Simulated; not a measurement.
# Cu2Ga2S4, r2SCAN: a self-consistent calculation at fixed positions

Program: an electronic-structure code (development build), plane waves with its own PAW datasets. The cell matches entry 9009928 of the Crystallography Open Database, at 1.036 times its volume per atom.

## Input

Lengths are in Å, energies in eV and positions fractional. Keys for the starting density, mixing and convergence are left out.

```yaml
crystal:
  lattice:
    - [-2.70678735, 2.70678735, 5.30127666]
    - [2.70678735, -2.70678735, 5.30127666]
    - [2.70678735, 2.70678735, -5.30127666]
  atoms:
    - { symbol: Cu, position: [0.0, 0.0, 0.0] }
    - { symbol: Cu, position: [0.75, 0.25, 0.5] }
    - { symbol: Ga, position: [0.5, 0.5, 0.0] }
    - { symbol: Ga, position: [0.25, 0.75, 0.5] }
    - { symbol: S, position: [0.375, 0.397, 0.522] }
    - { symbol: S, position: [0.603, 0.125, 0.978] }
    - { symbol: S, position: [0.875, 0.853, 0.478] }
    - { symbol: S, position: [0.147, 0.625, 0.022] }
kpoints:
  mp_grid: { grid: [4, 4, 5], shift: [0.5, 0.5, 0.5] }
magnetization:
  spin_polarized: false
scf:
  occupations: { method: gaussian, width: 0.1926 }
hamiltonian:
  pseudopotentials: { kind: paw }
  xc: r2scan
basis:
  ecutwfc: 500
```

## Result

- Free energy: -24471.6666 eV per cell, -3058.9583 eV per atom (its zero depends on the PAW datasets)
- Energy extrapolated to zero smearing: -24471.6666 eV per cell
- Valence electrons: 88
- k-points at the start of the run: 26
- Spin: not polarised

Electrons near each atom are the smooth valence density's integral over a sphere (radii in Å: Cu 1.40, Ga 1.40, S 1.32). The spheres may overlap, only waves up to 11 Å⁻¹ are summed, and the values aren't ionic charges.

| Atom | Electrons |
|---|---|
| Cu 1 | 18.54 |
| Cu 2 | 18.54 |
| Ga 3 | 12.44 |
| Ga 4 | 12.44 |
| S 5 | 5.49 |
| S 6 | 5.49 |
| S 7 | 5.49 |
| S 8 | 5.49 |

Long-wave Fourier components of the smooth valence density, as its integral over the cell times exp(-iG·r), in electrons:

| h k l | d, Å | Re | Im |
|---|---|---|---|
| 0 1 0 | 4.821 | 5.19 | -5.19 |
| 0 1 -1 | 4.821 | 5.19 | 5.19 |
| 1 0 0 | 4.821 | 5.19 | 5.19 |
| 1 0 -1 | 4.821 | 5.19 | -5.19 |
| 0 2 -1 | 3.103 | 48.0 | -11.1 |
| 1 1 0 | 3.103 | 48.0 | 11.1 |
| 1 1 -2 | 3.103 | 48.0 | 11.1 |
| 2 0 -1 | 3.103 | 48.0 | -11.1 |
| 1 2 -2 | 2.959 | 6.13 | -6.13 |
| 1 2 -1 | 2.959 | 6.13 | 6.13 |
| 2 1 -2 | 2.959 | 6.13 | 6.13 |
| 2 1 -1 | 2.959 | 6.13 | -6.13 |
| 1 -1 1 | 2.707 | 36.5 | 0.00 |
| 1 -1 -1 | 2.707 | 36.5 | 0.00 |

This state isn't known to be the ground state.
